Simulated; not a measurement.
# Ir2O5Cl2Sr3, a composed functional: a self-consistent calculation at fixed positions

Program: an electronic-structure code (development build), plane waves with its own PAW datasets. The cell is a known structure type with other elements put in, at an estimated volume. It was generated, and needn't be a real material.

## Input

Lengths are in Å, energies in eV and positions fractional. Keys for the starting density, mixing and convergence are left out.

```yaml
crystal:
  lattice:
    - [0.0, 3.937317, 0.0]
    - [3.937317, 0.0, 0.0]
    - [1.968658, 1.968658, -12.454959]
  atoms:
    - { symbol: Ir, position: [0.92295, 0.92295, 0.1541] }
    - { symbol: Ir, position: [0.07705, 0.07705, 0.8459] }
    - { symbol: O, position: [0.0, 0.0, 0.0] }
    - { symbol: O, position: [0.41182, 0.91182, 0.17636] }
    - { symbol: O, position: [0.91182, 0.41182, 0.17636] }
    - { symbol: O, position: [0.58818, 0.08818, 0.82364] }
    - { symbol: O, position: [0.08818, 0.58818, 0.82364] }
    - { symbol: Cl, position: [0.79525, 0.79525, 0.4095] }
    - { symbol: Cl, position: [0.20475, 0.20475, 0.5905] }
    - { symbol: Sr, position: [0.5, 0.5, 0.0] }
    - { symbol: Sr, position: [0.34453, 0.34453, 0.31094] }
    - { symbol: Sr, position: [0.65547, 0.65547, 0.68906] }
kpoints:
  mp_grid: { grid: [5, 5, 2], shift: [0.5, 0.5, 0.0] }
magnetization:
  spin_polarized: false
scf:
  occupations: { method: gaussian, width: 0.1222 }
  lower_state_search: "off"
hamiltonian:
  pseudopotentials: { kind: paw }
  xc: { exchange: r2scan, correlation: pbesol }
basis:
  ecutwfc: 500
```

## Result

- Free energy: -39642.1189 eV per cell, -3303.5099 eV per atom (its zero depends on the PAW datasets)
- Energy extrapolated to zero smearing: -39642.0838 eV per cell
- Valence electrons: 108
- k-points at the start of the run: 18
- Spin: not polarised

Electrons near each atom are the smooth valence density's integral over a sphere (radii in Å: Ir 1.40, O 0.95, Cl 1.28, Sr 1.40). The spheres may overlap, only waves up to 11 Å⁻¹ are summed, and the values aren't ionic charges.

| Atom | Electrons |
|---|---|
| Ir 1 | 16.57 |
| Ir 2 | 16.57 |
| O 3 | 5.85 |
| O 4 | 5.81 |
| O 5 | 5.81 |
| O 6 | 5.81 |
| O 7 | 5.81 |
| Cl 8 | 6.29 |
| Cl 9 | 6.29 |
| Sr 10 | 7.97 |
| Sr 11 | 8.04 |
| Sr 12 | 8.04 |

Long-wave Fourier components of the smooth valence density, as its integral over the cell times exp(-iG·r), in electrons:

| h k l | d, Å | Re | Im |
|---|---|---|---|
| 0 0 1 | 12.455 | 26.1 | 0.00 |
| 0 0 2 | 6.228 | -17.1 | 0.00 |
| 0 0 3 | 4.152 | -20.8 | 0.00 |
| 0 1 0 | 3.889 | 16.4 | 0.00 |
| 0 1 1 | 3.889 | 16.4 | 0.00 |
| 1 0 0 | 3.889 | 16.4 | 0.00 |
| 1 0 1 | 3.889 | 16.4 | 0.00 |
| 0 1 2 | 3.558 | 6.39 | 0.00 |
| 0 1 -1 | 3.558 | 6.39 | 0.00 |
| 1 0 2 | 3.558 | 6.39 | 0.00 |
| 1 0 -1 | 3.558 | 6.39 | 0.00 |
| 0 0 4 | 3.114 | -15.2 | 0.00 |
| 0 1 3 | 3.089 | -9.62 | 0.00 |
| 1 0 3 | 3.089 | -9.62 | 0.00 |

This state isn't known to be the ground state.
